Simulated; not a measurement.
# STh, a composed functional: a self-consistent calculation at fixed positions

Program: an electronic-structure code (development build), plane waves with its own PAW datasets. The cell is strained, with displaced atoms. It was generated, and needn't be a real material.

## Input

Lengths are in Å, energies in eV and positions fractional. Keys for the starting density, mixing and convergence are left out.

```yaml
crystal:
  lattice:
    - [-0.036746, 2.847141, 2.910727]
    - [2.831894, 0.013728, 2.860254]
    - [2.890989, 2.855762, -0.045367]
  atoms:
    - { symbol: S, position: [0.933718, 0.995153, 0.024607] }
    - { symbol: Th, position: [0.530298, 0.533772, 0.510925] }
kpoints:
  mp_grid: { grid: [5, 6, 5], shift: [0.0, 0.5, 0.5] }
magnetization:
  spin_polarized: false
scf:
  occupations: { method: fermi_dirac, width: 0.0306 }
  lower_state_search: "off"
hamiltonian:
  pseudopotentials: { kind: paw }
  xc: { exchange: pbe, correlation: pbe }
basis:
  ecutwfc: 420
```

## Result

- Free energy: -14138.6538 eV per cell, -7069.3269 eV per atom (its zero depends on the PAW datasets)
- Energy extrapolated to zero smearing: -14138.6523 eV per cell
- Valence electrons: 18
- k-points at the start of the run: 75
- Spin: not polarised

Electrons near each atom are the smooth valence density's integral over a sphere (radii in Å: S 1.32, Th 1.40). The spheres may overlap, only waves up to 11 Å⁻¹ are summed, and the values aren't ionic charges.

| Atom | Electrons |
|---|---|
| S 1 | 5.66 |
| Th 2 | 8.69 |

Long-wave Fourier components of the smooth valence density, as its integral over the cell times exp(-iG·r), in electrons:

| h k l | d, Å | Re | Im |
|---|---|---|---|
| 0 0 1 | 3.365 | -1.61 | -0.17 |
| 1 0 0 | 3.351 | -1.77 | 2.22 |
| 1 1 1 | 3.296 | -1.14 | 3.03 |
| 0 1 0 | 3.275 | -1.37 | 1.07 |
| 1 1 0 | 2.907 | 5.51 | -0.32 |
| 0 1 1 | 2.879 | 5.78 | -1.27 |
| 1 0 1 | 2.845 | 5.57 | -0.25 |
| 1 0 -1 | 2.080 | 2.08 | 0.41 |
| 2 1 1 | 2.035 | 1.56 | -0.08 |
| 1 1 2 | 2.031 | 1.89 | -0.45 |
| 0 1 -1 | 2.031 | 1.94 | 0.01 |
| 1 -1 0 | 2.015 | 1.91 | 0.37 |
| 1 2 1 | 2.012 | 1.66 | -0.38 |
| 1 1 -1 | 1.764 | -0.16 | 0.27 |

This state isn't known to be the ground state.
